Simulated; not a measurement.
# CaSnB2O6, LDA with spin-orbit coupling: a self-consistent calculation at fixed positions

Program: an electronic-structure code (development build), plane waves with its own PAW datasets. The cell matches entry 9009324 of the Crystallography Open Database, at 1.024 times its volume per atom.

## Input

Lengths are in Å, energies in eV and positions fractional. Keys for the starting density, mixing and convergence are left out.

```yaml
crystal:
  lattice:
    - [2.448636, 4.241161, 0.0]
    - [-2.448636, 4.241161, 0.0]
    - [-2.448636, 1.413717, 5.403331]
  atoms:
    - { symbol: Ca, position: [0.0, 0.0, 0.0] }
    - { symbol: Sn, position: [0.5, 0.0, 0.5] }
    - { symbol: B, position: [0.2395, 0.521, 0.7185] }
    - { symbol: B, position: [0.7605, 0.479, 0.2815] }
    - { symbol: O, position: [0.508, 0.219, 0.7251] }
    - { symbol: O, position: [0.273, 0.7829, 0.7251] }
    - { symbol: O, position: [0.9441, 0.5479, 0.7251] }
    - { symbol: O, position: [0.492, 0.781, 0.2749] }
    - { symbol: O, position: [0.727, 0.2171, 0.2749] }
    - { symbol: O, position: [0.0559, 0.4521, 0.2749] }
kpoints:
  mp_grid: { grid: [5, 5, 4], shift: [0.0, 0.5, 0.0] }
magnetization:
  noncollinear: true
  spin_orbit: true
scf:
  occupations: { method: fermi_dirac }
hamiltonian:
  pseudopotentials: { kind: paw_fr }
  xc: lda
total_charge: 1
basis:
  ecutwfc: 420
```

## Result

- Free energy: -11300.5498 eV per cell, -1130.0550 eV per atom (its zero depends on the PAW datasets)
- Energy extrapolated to zero smearing: -11300.4554 eV per cell
- Valence electrons: 65
- k-points at the start of the run: 51
- Spin: spinor wavefunctions, with every site's spin moment under 0.01 μB

Electrons near each atom are the smooth valence density's integral over a sphere (radii in Å: Ca 1.40, Sn 1.40, B 1.15, O 0.95). The spheres may overlap, only waves up to 11 Å⁻¹ are summed, and the values aren't ionic charges.

| Atom | Electrons |
|---|---|
| Ca 1 | 8.44 |
| Sn 2 | 12.61 |
| B 3 | 5.12 |
| B 4 | 5.12 |
| O 5 | 5.79 |
| O 6 | 5.79 |
| O 7 | 5.79 |
| O 8 | 5.79 |
| O 9 | 5.79 |
| O 10 | 5.79 |

Long-wave Fourier components of the smooth valence density, as its integral over the cell times exp(-iG·r), in electrons:

| h k l | d, Å | Re | Im |
|---|---|---|---|
| 0 0 1 | 5.403 | -9.31 | 0.00 |
| 0 1 1 | 4.103 | -4.80 | 0.00 |
| 1 0 0 | 4.103 | -4.80 | 0.00 |
| 1 1 0 | 4.103 | -4.80 | 0.00 |
| 0 1 0 | 3.758 | 7.37 | 0.00 |
| 1 0 -1 | 3.758 | 7.37 | 0.00 |
| 1 1 1 | 3.758 | 7.37 | 0.00 |
| 1 1 -1 | 2.930 | 20.9 | 0.00 |
| 0 1 2 | 2.930 | 20.9 | 0.00 |
| 1 0 1 | 2.930 | 20.9 | 0.00 |
| 0 0 2 | 2.702 | -13.0 | 0.00 |
| 0 1 -1 | 2.576 | 1.45 | 0.00 |
| 1 0 -2 | 2.576 | 1.45 | 0.00 |
| 1 1 2 | 2.576 | 1.45 | 0.00 |

This state isn't known to be the ground state.
